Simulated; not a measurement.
# BiLa, ωPBEh: a self-consistent calculation at fixed positions

Program: an electronic-structure code (development build), plane waves with its own PAW datasets. The cell is a known structure type with other elements put in, then strained and with its atoms displaced. It was generated, and needn't be a real material.

## Input

Lengths are in Å, energies in eV and positions fractional. Keys for the starting density, mixing and convergence are left out.

```yaml
crystal:
  lattice:
    - [3.922882, 0.00844, 0.014292]
    - [0.00844, 3.989433, -0.011021]
    - [0.014292, -0.011021, 4.052079]
  atoms:
    - { symbol: Bi, position: [0.547312, 0.535715, 0.511022] }
    - { symbol: La, position: [0.005559, 0.010872, 0.021198] }
kpoints:
  mp_grid: { grid: [3, 3, 3], shift: [0, 0, 0] }
magnetization:
  spin_polarized: false
scf:
  occupations: { method: fermi_dirac }
hamiltonian:
  pseudopotentials: { kind: paw }
  xc: wpbeh
basis:
  ecutwfc: 420
```

## Result

The hybrid ran on the mesh above. Its free energy and density were then corrected to a 5×5×5 mesh, by adding the change that a PBE run showed between the two meshes.

- Free energy: -18639.6465 eV per cell, -9319.8232 eV per atom (its zero depends on the PAW datasets)
- Valence electrons: 26
- k-points at the start of the run: 14
- Spin: not polarised

Electrons near each atom are the smooth valence density's integral over a sphere (radii in Å: Bi 1.40, La 1.40). The spheres may overlap, only waves up to 11 Å⁻¹ are summed, and the values aren't ionic charges.

| Atom | Electrons |
|---|---|
| Bi 1 | 13.01 |
| La 2 | 8.16 |

Long-wave Fourier components of the smooth valence density, as its integral over the cell times exp(-iG·r), in electrons:

| h k l | d, Å | Re | Im |
|---|---|---|---|
| 0 0 1 | 4.052 | -4.47 | -0.08 |
| 0 1 0 | 3.989 | -4.18 | 1.91 |
| 1 0 0 | 3.923 | -3.99 | 2.81 |
| 0 1 -1 | 2.851 | 10.9 | -0.92 |
| 0 1 1 | 2.835 | 10.6 | -2.85 |
| 1 0 1 | 2.829 | 10.4 | -3.24 |
| 1 0 -1 | 2.808 | 10.6 | -1.31 |
| 1 1 0 | 2.803 | 9.79 | -4.00 |
| 1 -1 0 | 2.791 | 10.7 | -0.41 |
| 1 -1 1 | 2.308 | -3.16 | 0.55 |
| 1 1 1 | 2.307 | -2.32 | 2.51 |
| 1 1 -1 | 2.304 | -2.62 | 2.44 |
| 1 -1 -1 | 2.289 | -3.19 | 0.39 |
| 0 0 2 | 2.026 | 5.70 | -0.98 |

This state isn't known to be the ground state.
